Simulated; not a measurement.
# Pt4In2Sr4, a composed functional: a self-consistent calculation at fixed positions

Program: an electronic-structure code (development build), plane waves with its own PAW datasets. The cell is strained, with displaced atoms. It was generated, and needn't be a real material.

## Input

Lengths are in Å, energies in eV and positions fractional. Keys for the starting density, mixing and convergence are left out.

```yaml
crystal:
  lattice:
    - [5.10437, 3.014308, -0.002328]
    - [5.073008, -2.960547, 0.027313]
    - [1.855391, 0.049912, -8.148098]
  atoms:
    - { symbol: Pt, position: [0.310033, 0.938532, 0.011844] }
    - { symbol: Pt, position: [0.967213, 0.695191, 0.523891] }
    - { symbol: Pt, position: [0.694876, 0.995773, 0.015297] }
    - { symbol: Pt, position: [0.978431, 0.295447, 0.50973] }
    - { symbol: In, position: [0.106068, 0.9223, 0.744558] }
    - { symbol: In, position: [0.877192, 0.144318, 0.22166] }
    - { symbol: Sr, position: [0.52593, 0.231934, 0.645229] }
    - { symbol: Sr, position: [0.810508, 0.521233, 0.881265] }
    - { symbol: Sr, position: [0.512424, 0.771669, 0.342586] }
    - { symbol: Sr, position: [0.232939, 0.51237, 0.171795] }
kpoints:
  mp_grid: { grid: [4, 4, 3], shift: [0.0, 0.0, 0.0] }
magnetization:
  spin_polarized: false
scf:
  occupations: { method: fermi_dirac, width: 0.0275 }
  lower_state_search: "off"
hamiltonian:
  pseudopotentials: { kind: paw }
  xc: { exchange: r2scan, correlation: pbesol }
basis:
  ecutwfc: 500
```

## Result

- Free energy: -75697.1058 eV per cell, -7569.7106 eV per atom (its zero depends on the PAW datasets)
- Energy extrapolated to zero smearing: -75697.1003 eV per cell
- Valence electrons: 138
- k-points at the start of the run: 26
- Spin: not polarised

Electrons near each atom are the smooth valence density's integral over a sphere (radii in Å: Pt 1.40, In 1.40, Sr 1.40). The spheres may overlap, only waves up to 11 Å⁻¹ are summed, and the values aren't ionic charges.

| Atom | Electrons |
|---|---|
| Pt 1 | 17.20 |
| Pt 2 | 17.16 |
| Pt 3 | 17.16 |
| Pt 4 | 17.25 |
| In 5 | 11.60 |
| In 6 | 11.61 |
| Sr 7 | 8.09 |
| Sr 8 | 8.14 |
| Sr 9 | 8.11 |
| Sr 10 | 8.13 |

Long-wave Fourier components of the smooth valence density, as its integral over the cell times exp(-iG·r), in electrons:

| h k l | d, Å | Re | Im |
|---|---|---|---|
| 0 0 1 | 8.152 | 2.20 | -1.33 |
| 1 0 0 | 5.138 | 24.0 | 7.51 |
| 0 1 0 | 5.101 | 23.0 | 4.05 |
| 1 1 0 | 4.964 | 0.39 | -5.30 |
| 1 1 1 | 4.726 | 2.80 | -2.14 |
| 1 0 1 | 4.608 | -25.4 | 3.29 |
| 0 1 1 | 4.543 | 25.8 | 6.64 |
| 0 1 -1 | 4.135 | 29.8 | 5.14 |
| 1 0 -1 | 4.125 | -28.8 | -8.46 |
| 0 0 2 | 4.076 | 28.1 | -13.7 |
| 1 1 -1 | 3.879 | 4.86 | 0.56 |
| 1 1 2 | 3.556 | -7.48 | -7.56 |
| 1 0 2 | 3.402 | 0.08 | 2.33 |
| 0 1 2 | 3.360 | -4.00 | 0.19 |

This state isn't known to be the ground state.
